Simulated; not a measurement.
# P2ZrH2O6, a composed functional: a self-consistent calculation at fixed positions

Program: an electronic-structure code (development build), plane waves with its own PAW datasets. The cell is strained, with displaced atoms. It was generated, and needn't be a real material.

## Input

Lengths are in Å, energies in eV and positions fractional. Keys for the starting density, mixing and convergence are left out.

```yaml
crystal:
  lattice:
    - [5.405097, 0.032142, -0.076348]
    - [-2.674713, 4.73154, -0.005468]
    - [-0.078617, -0.051891, 5.690602]
  atoms:
    - { symbol: P, position: [0.346018, 0.675831, 0.308511] }
    - { symbol: P, position: [0.664882, 0.323594, 0.712387] }
    - { symbol: Zr, position: [0.00189, 0.998421, 0.000969] }
    - { symbol: H, position: [0.339601, 0.671774, 0.556922] }
    - { symbol: H, position: [0.665994, 0.338942, 0.44669] }
    - { symbol: O, position: [0.174081, 0.813355, 0.218966] }
    - { symbol: O, position: [0.175697, 0.36749, 0.211434] }
    - { symbol: O, position: [0.640233, 0.82915, 0.21174] }
    - { symbol: O, position: [0.823437, 0.197077, 0.781622] }
    - { symbol: O, position: [0.817846, 0.634173, 0.796541] }
    - { symbol: O, position: [0.353085, 0.168183, 0.779395] }
kpoints:
  mp_grid: { grid: [4, 4, 3], shift: [0.0, 0.0, 0.5] }
magnetization:
  spin_polarized: false
scf:
  occupations: { method: fermi_dirac }
  lower_state_search: "off"
hamiltonian:
  pseudopotentials: { kind: paw }
  xc: { exchange: { rpbe: 0.52, rpw86: 0.48 }, correlation: pbe }
basis:
  ecutwfc: 420
```

## Result

- Free energy: -9199.8756 eV per cell, -836.3523 eV per atom (its zero depends on the PAW datasets)
- Energy extrapolated to zero smearing: -9199.8756 eV per cell
- Valence electrons: 60
- k-points at the start of the run: 26
- Spin: not polarised

Electrons near each atom are the smooth valence density's integral over a sphere (radii in Å: P 1.39, Zr 1.40, H 0.66, O 0.95). The spheres may overlap, only waves up to 11 Å⁻¹ are summed, and the values aren't ionic charges.

| Atom | Electrons |
|---|---|
| P 1 | 8.69 |
| P 2 | 9.44 |
| Zr 3 | 10.12 |
| H 4 | 0.76 |
| H 5 | 0.71 |
| O 6 | 5.95 |
| O 7 | 5.90 |
| O 8 | 5.94 |
| O 9 | 6.10 |
| O 10 | 5.93 |
| O 11 | 5.92 |

Long-wave Fourier components of the smooth valence density, as its integral over the cell times exp(-iG·r), in electrons:

| h k l | d, Å | Re | Im |
|---|---|---|---|
| 0 0 1 | 5.688 | 13.0 | 0.06 |
| 0 1 0 | 4.747 | 6.73 | 0.02 |
| 1 0 0 | 4.719 | 7.20 | 0.03 |
| 1 -1 0 | 4.673 | 5.56 | -0.29 |
| 1 0 -1 | 3.693 | 22.2 | 0.67 |
| 0 1 -1 | 3.677 | -5.67 | 0.45 |
| 1 -1 -1 | 3.638 | -5.00 | -0.14 |
| 0 1 1 | 3.612 | 21.8 | 0.06 |
| 1 -1 1 | 3.584 | 22.3 | -0.52 |
| 1 0 1 | 3.574 | -3.75 | 0.35 |
| 0 0 2 | 2.844 | -19.1 | 0.16 |
| 1 1 0 | 2.744 | 0.85 | -0.75 |
| 1 -2 0 | 2.717 | 1.35 | -1.03 |
| 2 -1 0 | 2.702 | 0.89 | -0.69 |

This state isn't known to be the ground state.
